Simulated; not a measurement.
# BiPrO4Tl2Al2, r2SCAN: a self-consistent calculation at fixed positions

Program: an electronic-structure code (development build), plane waves with its own PAW datasets. The cell is a stack of two films. It was generated, and needn't be a real material.

## Input

Lengths are in Å, energies in eV and positions fractional. Keys for the starting density, mixing and convergence are left out.

```yaml
crystal:
  lattice:
    - [5.015722, -0.002832, 0.01629]
    - [2.417935, -4.369367, 0.051871]
    - [0.029738, -0.09401, 9.408786]
  atoms:
    - { symbol: Bi, position: [0.711055, 0.699683, 0.084224] }
    - { symbol: Pr, position: [0.432876, 0.299887, 0.253242] }
    - { symbol: O, position: [0.53106, 0.530293, 0.499833] }
    - { symbol: O, position: [0.704908, 0.181688, 0.797852] }
    - { symbol: O, position: [0.746984, 0.635679, 0.801482] }
    - { symbol: O, position: [0.234249, 0.713703, 0.787891] }
    - { symbol: Tl, position: [0.907179, 0.821163, 0.459185] }
    - { symbol: Tl, position: [0.231993, 0.144977, 0.593157] }
    - { symbol: Al, position: [0.897635, 0.856954, 0.904273] }
    - { symbol: Al, position: [0.562959, 0.526623, 0.713751] }
kpoints:
  mp_grid: { grid: [4, 4, 2], shift: [0.0, 0.5, 0.5] }
magnetization:
  spin_polarized: false
scf:
  occupations: { method: fermi_dirac, width: 0.0117 }
  lower_state_search: standard
hamiltonian:
  pseudopotentials: { kind: paw }
  xc: r2scan
basis:
  ecutwfc: 500
```

## Result

- Free energy: -45630.6596 eV per cell, -4563.0660 eV per atom (its zero depends on the PAW datasets)
- Energy extrapolated to zero smearing: -45630.6518 eV per cell
- Valence electrons: 84
- k-points at the start of the run: 16
- Spin: not polarised

Electrons near each atom are the smooth valence density's integral over a sphere (radii in Å: Bi 1.40, Pr 1.40, O 0.95, Tl 1.40, Al 1.40). The spheres may overlap, only waves up to 11 Å⁻¹ are summed, and the values aren't ionic charges.

| Atom | Electrons |
|---|---|
| Bi 1 | 13.14 |
| Pr 2 | 10.34 |
| O 3 | 5.55 |
| O 4 | 5.85 |
| O 5 | 5.88 |
| O 6 | 5.84 |
| Tl 7 | 11.24 |
| Tl 8 | 11.18 |
| Al 9 | 3.66 |
| Al 10 | 5.79 |

Long-wave Fourier components of the smooth valence density, as its integral over the cell times exp(-iG·r), in electrons:

| h k l | d, Å | Re | Im |
|---|---|---|---|
| 0 0 1 | 9.407 | -9.16 | 5.85 |
| 0 0 2 | 4.704 | -0.23 | -3.89 |
| 1 0 0 | 4.387 | -7.89 | 10.7 |
| 0 1 0 | 4.367 | -4.44 | 10.2 |
| 1 1 0 | 4.312 | -6.73 | 5.39 |
| 0 1 1 | 3.992 | -6.95 | 10.3 |
| 1 0 -1 | 3.982 | -6.81 | 7.11 |
| 1 0 1 | 3.970 | -1.70 | 17.9 |
| 1 1 1 | 3.943 | 3.78 | 2.96 |
| 0 1 -1 | 3.931 | -4.46 | 4.32 |
| 1 1 -1 | 3.896 | -13.6 | -12.7 |
| 0 1 2 | 3.233 | -0.49 | 9.55 |
| 1 0 -2 | 3.215 | 12.0 | 0.76 |
| 1 1 2 | 3.204 | -19.8 | 5.79 |

This state isn't known to be the ground state.
